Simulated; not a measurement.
# BeFe, r2SCAN: a self-consistent calculation at fixed positions

Program: an electronic-structure code (development build), plane waves with its own PAW datasets. The cell is a known structure type with other elements put in, at an estimated volume. It was generated, and needn't be a real material.

## Input

Lengths are in Å, energies in eV and positions fractional. Keys for the starting density, mixing and convergence are left out.

```yaml
crystal:
  lattice:
    - [0.0, 2.105804, 2.105804]
    - [2.105804, 0.0, 2.105804]
    - [2.105804, 2.105804, 0.0]
  atoms:
    - { symbol: Be, position: [0.0, 0.0, 0.0] }
    - { symbol: Fe, position: [0.25, 0.25, 0.25] }
kpoints:
  mp_grid: { grid: [7, 7, 7], shift: [0.0, 0.0, 0.0] }
magnetization:
  spin_polarized: false
scf:
  occupations: { method: fermi_dirac }
  lower_state_search: "off"
hamiltonian:
  pseudopotentials: { kind: paw }
  xc: r2scan
basis:
  ecutwfc: 500
```

## Result

- Free energy: -4574.2821 eV per cell, -2287.1410 eV per atom (its zero depends on the PAW datasets)
- Energy extrapolated to zero smearing: -4574.2316 eV per cell
- Valence electrons: 18
- k-points at the start of the run: 20
- Spin: not polarised

Electrons near each atom are the smooth valence density's integral over a sphere (radii in Å: Be 1.31, Fe 1.40). The spheres may overlap, only waves up to 11 Å⁻¹ are summed, and the values aren't ionic charges.

| Atom | Electrons |
|---|---|
| Be 1 | 4.44 |
| Fe 2 | 16.36 |

Long-wave Fourier components of the smooth valence density, as its integral over the cell times exp(-iG·r), in electrons:

| h k l | d, Å | Re | Im |
|---|---|---|---|
| 0 0 1 | 2.432 | 0.35 | -9.97 |
| 0 1 0 | 2.432 | 0.35 | -9.97 |
| 1 0 0 | 2.432 | 0.35 | -9.97 |
| 1 1 1 | 2.432 | 0.35 | 9.97 |
| 0 1 1 | 2.106 | -8.70 | 0.00 |
| 1 0 1 | 2.106 | -8.70 | 0.00 |
| 1 1 0 | 2.106 | -8.70 | 0.00 |
| 0 1 -1 | 1.489 | 5.85 | 0.00 |
| 1 0 -1 | 1.489 | 5.85 | 0.00 |
| 1 1 2 | 1.489 | 5.85 | 0.00 |
| 1 2 1 | 1.489 | 5.85 | 0.00 |
| 1 -1 0 | 1.489 | 5.85 | 0.00 |
| 2 1 1 | 1.489 | 5.85 | 0.00 |
| 1 1 -1 | 1.270 | -0.11 | -4.46 |

This state isn't known to be the ground state.
